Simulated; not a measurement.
# Ba4Cl8, PBE: a self-consistent calculation at fixed positions

Program: an electronic-structure code (development build), plane waves with its own PAW datasets. The cell is disordered. It was generated, and needn't be a real material.

## Input

Lengths are in Å, energies in eV and positions fractional. Keys for the starting density, mixing and convergence are left out.

```yaml
crystal:
  lattice:
    - [6.800919, 0.861623, -0.227922]
    - [0.318015, 8.03446, -0.627582]
    - [-0.992038, 0.425685, 6.771547]
  atoms:
    - { symbol: Ba, position: [0.27624, 0.768259, 0.225347] }
    - { symbol: Ba, position: [0.456295, 0.147575, 0.545788] }
    - { symbol: Ba, position: [0.031203, 0.356618, 0.119939] }
    - { symbol: Ba, position: [0.708445, 0.994043, 0.082059] }
    - { symbol: Cl, position: [0.97631, 0.939951, 0.727736] }
    - { symbol: Cl, position: [0.616767, 0.502531, 0.572763] }
    - { symbol: Cl, position: [0.318297, 0.458157, 0.828105] }
    - { symbol: Cl, position: [0.652186, 0.624152, 0.912868] }
    - { symbol: Cl, position: [0.071655, 0.65165, 0.585558] }
    - { symbol: Cl, position: [0.921329, 0.254335, 0.59462] }
    - { symbol: Cl, position: [0.349577, 0.836277, 0.778474] }
    - { symbol: Cl, position: [0.760417, 0.652337, 0.332063] }
kpoints:
  mp_grid: { grid: [3, 3, 3], shift: [0.0, 0.0, 0.0] }
magnetization:
  spin_polarized: false
scf:
  occupations: { method: fermi_dirac }
  lower_state_search: "off"
hamiltonian:
  pseudopotentials: { kind: paw }
  xc: pbe
basis:
  ecutwfc: 420
```

## Result

- Free energy: -32443.3687 eV per cell, -2703.6141 eV per atom (its zero depends on the PAW datasets)
- Energy extrapolated to zero smearing: -32443.2331 eV per cell
- Valence electrons: 96
- k-points at the start of the run: 14
- Spin: not polarised

Electrons near each atom are the smooth valence density's integral over a sphere (radii in Å: Ba 1.40, Cl 1.28). The spheres may overlap, only waves up to 11 Å⁻¹ are summed, and the values aren't ionic charges.

| Atom | Electrons |
|---|---|
| Ba 1 | 7.31 |
| Ba 2 | 7.32 |
| Ba 3 | 7.31 |
| Ba 4 | 7.34 |
| Cl 5 | 6.20 |
| Cl 6 | 6.22 |
| Cl 7 | 6.19 |
| Cl 8 | 6.21 |
| Cl 9 | 6.20 |
| Cl 10 | 6.18 |
| Cl 11 | 6.26 |
| Cl 12 | 6.21 |

Long-wave Fourier components of the smooth valence density, as the integral over the cell of the density times exp(-iG·r), in electrons:

| h k l | d, Å | Re | Im |
|---|---|---|---|
| 0 1 0 | 7.952 | -6.59 | 10.4 |
| 0 0 1 | 6.759 | -4.54 | 10.7 |
| 1 0 0 | 6.668 | 0.08 | 2.13 |
| 1 1 0 | 5.585 | 2.01 | -4.66 |
| 1 0 -1 | 5.202 | -6.27 | 1.96 |
| 0 1 1 | 5.169 | 4.30 | 3.95 |
| 0 1 -1 | 5.131 | 0.78 | 4.49 |
| 1 -1 0 | 4.737 | -2.59 | 3.46 |
| 1 1 -1 | 4.622 | 0.46 | -11.3 |
| 1 0 1 | 4.393 | 3.24 | -2.66 |
| 1 -1 -1 | 4.126 | 0.40 | 9.91 |
| 1 1 1 | 4.046 | -5.41 | 8.96 |
| 0 2 0 | 3.976 | -0.02 | -2.11 |
| 1 2 0 | 3.695 | 4.93 | 15.1 |

This state isn't known to be the ground state.
